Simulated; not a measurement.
# Ta2PdF3, r2SCAN with spin-orbit coupling: a self-consistent calculation at fixed positions

Program: an electronic-structure code (development build), plane waves with its own PAW datasets. The cell is a known structure type with other elements put in, at an estimated volume. It was generated, and needn't be a real material.

## Input

Lengths are in Å, energies in eV and positions fractional. Keys for the starting density, mixing and convergence are left out.

```yaml
crystal:
  lattice:
    - [0.0, 3.290991, 0.0]
    - [3.686578, 0.0, 0.0]
    - [1.843289, 1.645495, -5.961671]
  atoms:
    - { symbol: Ta, position: [0.355, 0.355, 0.29] }
    - { symbol: Ta, position: [0.645, 0.645, 0.71] }
    - { symbol: Pd, position: [0.0, 0.0, 0.0] }
    - { symbol: F, position: [0.0, 0.5, 0.0] }
    - { symbol: F, position: [0.16, 0.16, 0.68] }
    - { symbol: F, position: [0.84, 0.84, 0.32] }
kpoints:
  mp_grid: { grid: [6, 5, 3], shift: [0.5, 0.5, 0.0] }
magnetization:
  noncollinear: true
  spin_orbit: true
scf:
  occupations: { method: fermi_dirac }
hamiltonian:
  pseudopotentials: { kind: paw_fr }
  xc: r2scan
basis:
  ecutwfc: 500
```

## Result

- Free energy: -29235.5090 eV per cell, -4872.5848 eV per atom (its zero depends on the PAW datasets)
- Energy extrapolated to zero smearing: -29235.4320 eV per cell
- Valence electrons: 65
- k-points at the start of the run: 45
- Spin: spinor wavefunctions, with every site's spin moment under 0.01 μB

Electrons near each atom are the smooth valence density's integral over a sphere (radii in Å: Ta 1.40, Pd 1.40, F 0.96). The spheres may overlap, only waves up to 11 Å⁻¹ are summed, and the values aren't ionic charges.

| Atom | Electrons |
|---|---|
| Ta 1 | 10.96 |
| Ta 2 | 10.96 |
| Pd 3 | 18.63 |
| F 4 | 7.01 |
| F 5 | 6.84 |
| F 6 | 6.84 |

Long-wave Fourier components of the smooth valence density, as its integral over the cell times exp(-iG·r), in electrons:

| h k l | d, Å | Re | Im |
|---|---|---|---|
| 0 0 1 | 5.962 | 11.5 | 0.00 |
| 0 1 0 | 3.522 | 4.12 | 0.00 |
| 0 1 1 | 3.522 | 4.12 | 0.00 |
| 1 0 0 | 3.172 | 14.9 | 0.00 |
| 1 0 1 | 3.172 | 14.9 | 0.00 |
| 0 0 2 | 2.981 | -0.98 | 0.00 |
| 0 1 2 | 2.703 | 6.35 | 0.00 |
| 0 1 -1 | 2.703 | 6.35 | 0.00 |
| 1 0 2 | 2.535 | 14.6 | 0.00 |
| 1 0 -1 | 2.535 | 14.6 | 0.00 |
| 1 1 1 | 2.455 | 24.3 | 0.00 |
| 1 -1 0 | 2.455 | 24.3 | 0.00 |
| 1 1 0 | 2.270 | -1.50 | 0.00 |
| 1 1 2 | 2.270 | -1.50 | 0.00 |

A later search on this cell and these settings reached a lower state, so the state above isn't the ground state.
